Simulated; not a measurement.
# Au2Sn2Ca2, PBE: a self-consistent calculation at fixed positions

Program: an electronic-structure code (development build), plane waves with its own PAW datasets. The cell is a crystal's, with a point defect. It was generated, and needn't be a real material.

## Input

Lengths are in Å, energies in eV and positions fractional. Keys for the starting density, mixing and convergence are left out.

```yaml
crystal:
  lattice:
    - [2.351687, 4.100479, 0.050374]
    - [-2.352644, 4.101032, 0.001793]
    - [0.082152, 0.050932, 7.920674]
  atoms:
    - { symbol: Au, position: [0.345738, 0.34339, 0.257984] }
    - { symbol: Sn, position: [0.640135, 0.651309, 0.764899] }
    - { symbol: Ca, position: [0.99626, 0.008286, 0.003706] }
    - { symbol: Ca, position: [0.964512, 0.99372, 0.518117] }
    - { symbol: Sn, position: [0.355624, 0.340848, 0.73665] }
    - { symbol: Au, position: [0.665205, 0.696378, 0.235348] }
kpoints:
  mp_grid: { grid: [5, 5, 3], shift: [0.0, 0.0, 0.0] }
magnetization:
  spin_polarized: false
scf:
  occupations: { method: fermi_dirac }
  lower_state_search: "off"
hamiltonian:
  pseudopotentials: { kind: paw }
  xc: pbe
basis:
  ecutwfc: 420
```

## Result

- Free energy: -41982.5765 eV per cell, -6997.0961 eV per atom (its zero depends on the PAW datasets)
- Energy extrapolated to zero smearing: -41982.5294 eV per cell
- Valence electrons: 86
- k-points at the start of the run: 38
- Spin: not polarised

Electrons near each atom are the smooth valence density's integral over a sphere (radii in Å: Au 1.40, Sn 1.40, Ca 1.40). The spheres may overlap, only waves up to 11 Å⁻¹ are summed, and the values aren't ionic charges.

| Atom | Electrons |
|---|---|
| Au 1 | 17.83 |
| Sn 2 | 12.50 |
| Ca 3 | 8.40 |
| Ca 4 | 8.42 |
| Sn 5 | 12.51 |
| Au 6 | 17.83 |

Long-wave Fourier components of the smooth valence density, as its integral over the cell times exp(-iG·r), in electrons:

| h k l | d, Å | Re | Im |
|---|---|---|---|
| 0 0 1 | 7.919 | 0.92 | -9.02 |
| 1 1 0 | 4.101 | -7.16 | 3.78 |
| 0 1 0 | 4.081 | -10.4 | 1.25 |
| 1 0 0 | 4.079 | -14.7 | 2.08 |
| 0 0 2 | 3.959 | -34.4 | -2.87 |
| 1 0 1 | 3.663 | 0.35 | 4.98 |
| 1 1 1 | 3.660 | 2.02 | 3.75 |
| 0 1 -1 | 3.645 | -1.79 | 0.59 |
| 1 1 -1 | 3.622 | -2.52 | -13.8 |
| 0 1 1 | 3.611 | 1.62 | 4.51 |
| 1 0 -1 | 3.591 | -0.58 | -1.60 |
| 1 0 2 | 2.876 | 32.9 | -0.01 |
| 1 1 2 | 2.867 | 26.5 | -1.04 |
| 0 1 -2 | 2.858 | 28.3 | 0.60 |

This state isn't known to be the ground state.
